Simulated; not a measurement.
# SnLi8O6, RPBE: a self-consistent calculation at fixed positions

Program: an electronic-structure code (development build), plane waves with its own PAW datasets. The cell is strained, with displaced atoms. It was generated, and needn't be a real material.

## Input

Lengths are in Å, energies in eV and positions fractional. Keys for the starting density, mixing and convergence are left out.

```yaml
crystal:
  lattice:
    - [2.68905, 4.773391, -0.083414]
    - [-2.906422, 4.89889, 0.017093]
    - [-0.021152, -3.259756, 5.191188]
  atoms:
    - { symbol: Sn, position: [0.037318, 0.009112, 0.005482] }
    - { symbol: Li, position: [0.40669, 0.159164, 0.314588] }
    - { symbol: Li, position: [0.787824, 0.432744, 0.334431] }
    - { symbol: Li, position: [0.084344, 0.767646, 0.296742] }
    - { symbol: Li, position: [0.533393, 0.920614, 0.688112] }
    - { symbol: Li, position: [0.19168, 0.61143, 0.657583] }
    - { symbol: Li, position: [0.875575, 0.226548, 0.68343] }
    - { symbol: Li, position: [0.300012, 0.29196, 0.982156] }
    - { symbol: Li, position: [0.702508, 0.639473, 0.045637] }
    - { symbol: O, position: [0.389195, 0.79935, 0.267205] }
    - { symbol: O, position: [0.091925, 0.360793, 0.23096] }
    - { symbol: O, position: [0.815619, 0.080357, 0.214886] }
    - { symbol: O, position: [0.590625, 0.177379, 0.68033] }
    - { symbol: O, position: [0.906061, 0.613245, 0.756516] }
    - { symbol: O, position: [0.249565, 0.957312, 0.754204] }
kpoints:
  mp_grid: { grid: [4, 4, 4], shift: [0.5, 0.5, 0.5] }
magnetization:
  spin_polarized: false
scf:
  occupations: { method: fermi_dirac }
  lower_state_search: "off"
hamiltonian:
  pseudopotentials: { kind: paw }
  xc: rpbe
basis:
  ecutwfc: 420
```

## Result

- Free energy: -11098.1741 eV per cell, -739.8783 eV per atom (its zero depends on the PAW datasets)
- Energy extrapolated to zero smearing: -11098.1741 eV per cell
- Valence electrons: 74
- k-points at the start of the run: 32
- Spin: not polarised

Electrons near each atom are the smooth valence density's integral over a sphere (radii in Å: Sn 1.40, Li 1.40, O 0.95). The spheres may overlap, only waves up to 11 Å⁻¹ are summed, and the values aren't ionic charges.

| Atom | Electrons |
|---|---|
| Sn 1 | 12.96 |
| Li 2 | 5.33 |
| Li 3 | 4.12 |
| Li 4 | 4.03 |
| Li 5 | 5.18 |
| Li 6 | 3.48 |
| Li 7 | 4.41 |
| Li 8 | 3.37 |
| Li 9 | 2.83 |
| O 10 | 5.70 |
| O 11 | 5.89 |
| O 12 | 5.79 |
| O 13 | 5.69 |
| O 14 | 5.64 |
| O 15 | 5.74 |

Long-wave Fourier components of the smooth valence density, as the integral over the cell of the density times exp(-iG·r), in electrons:

| h k l | d, Å | Re | Im |
|---|---|---|---|
| 0 0 1 | 5.166 | 8.98 | -1.11 |
| 0 1 0 | 4.737 | 15.3 | -2.96 |
| 1 1 -1 | 4.633 | 10.5 | -0.76 |
| 1 0 0 | 4.490 | 12.1 | -3.54 |
| 1 0 -1 | 4.118 | 13.2 | 0.25 |
| 0 1 -1 | 4.117 | 9.89 | -1.63 |
| 1 1 0 | 4.073 | 4.44 | -5.30 |
| 0 1 1 | 3.085 | 4.75 | 1.29 |
| 1 1 -2 | 3.045 | 2.76 | 2.75 |
| 1 0 1 | 2.946 | 8.08 | -4.45 |
| 1 2 -1 | 2.847 | -6.19 | 1.11 |
| 1 -1 0 | 2.794 | -5.60 | -3.08 |
| 2 1 -1 | 2.738 | -7.92 | 0.66 |
| 1 0 -2 | 2.642 | -1.27 | -0.26 |

This state isn't known to be the ground state.
